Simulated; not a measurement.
# S8Ta2B2, a composed functional: a self-consistent calculation at fixed positions

Program: an electronic-structure code (development build), plane waves with its own PAW datasets. The cell is a known structure type with other elements put in, at an estimated volume, with no exact symmetry. It was generated, and needn't be a real material.

## Input

Lengths are in Å, energies in eV and positions fractional. Keys for the starting density, mixing and convergence are left out.

```yaml
crystal:
  lattice:
    - [-3.85605024, 3.86159051, 3.35366266]
    - [3.92662456, -3.89759978, 3.47437161]
    - [3.90084554, 3.94239507, -3.39444307]
  atoms:
    - { symbol: S, position: [0.491117, 0.323983, 0.175069] }
    - { symbol: S, position: [0.074695, 0.399966, 0.326731] }
    - { symbol: S, position: [0.139802, 0.309554, 0.8189] }
    - { symbol: S, position: [0.077936, 0.740354, 0.672279] }
    - { symbol: S, position: [0.251618, 0.925838, 0.329619] }
    - { symbol: S, position: [0.676303, 0.510928, 0.834121] }
    - { symbol: S, position: [0.604232, 0.924737, 0.669151] }
    - { symbol: S, position: [0.676877, 0.844438, 0.16531] }
    - { symbol: Ta, position: [0.006675, 0.002324, 0.000703] }
    - { symbol: Ta, position: [0.742782, 0.244791, 0.503025] }
    - { symbol: B, position: [0.496379, 0.49798, 0.995932] }
    - { symbol: B, position: [0.252271, 0.753941, 0.502828] }
kpoints:
  mp_grid: { grid: [4, 4, 3], shift: [0.0, 0.0, 0.5] }
magnetization:
  spin_polarized: false
scf:
  occupations: { method: cold, width: 0.0548 }
  lower_state_search: "off"
hamiltonian:
  pseudopotentials: { kind: paw }
  xc:
    exchange: { pbe: { weight: 1.0, kappa: 0.757, mu: 0.1302 } }
    correlation: pbesol
basis:
  ecutwfc: 420
```

## Result

- Free energy: -27033.5551 eV per cell, -2252.7963 eV per atom (its zero depends on the PAW datasets)
- Energy extrapolated to zero smearing: -27033.5551 eV per cell
- Valence electrons: 80
- k-points at the start of the run: 26
- Spin: not polarised

Electrons near each atom are the smooth valence density's integral over a sphere (radii in Å: S 1.32, Ta 1.40, B 1.15). The spheres may overlap, only waves up to 11 Å⁻¹ are summed, and the values aren't ionic charges.

| Atom | Electrons |
|---|---|
| S 1 | 5.56 |
| S 2 | 5.51 |
| S 3 | 5.57 |
| S 4 | 5.61 |
| S 5 | 5.59 |
| S 6 | 5.63 |
| S 7 | 5.58 |
| S 8 | 5.57 |
| Ta 9 | 11.05 |
| Ta 10 | 11.00 |
| B 11 | 3.79 |
| B 12 | 3.79 |

Long-wave Fourier components of the smooth valence density, as its integral over the cell times exp(-iG·r), in electrons:

| h k l | d, Å | Re | Im |
|---|---|---|---|
| 0 0 1 | 5.558 | -0.06 | 0.30 |
| 1 -1 0 | 5.494 | 0.54 | -0.08 |
| 0 1 0 | 5.198 | 6.55 | -6.11 |
| 0 1 -1 | 5.165 | 5.65 | 5.98 |
| 1 0 0 | 5.111 | 5.90 | 5.60 |
| 1 0 -1 | 5.093 | 6.77 | -6.16 |
| 1 -1 -1 | 3.913 | 27.0 | 0.03 |
| 1 -1 1 | 3.902 | 26.2 | -0.53 |
| 1 1 -1 | 3.413 | -0.34 | -1.39 |
| 0 1 1 | 3.142 | 0.34 | 0.71 |
| 1 -2 0 | 3.131 | 0.25 | -0.25 |
| 1 -2 1 | 3.121 | 0.36 | 0.41 |
| 0 1 -2 | 3.121 | 1.08 | -0.08 |
| 1 0 1 | 3.120 | 0.51 | -0.31 |

This state isn't known to be the ground state.
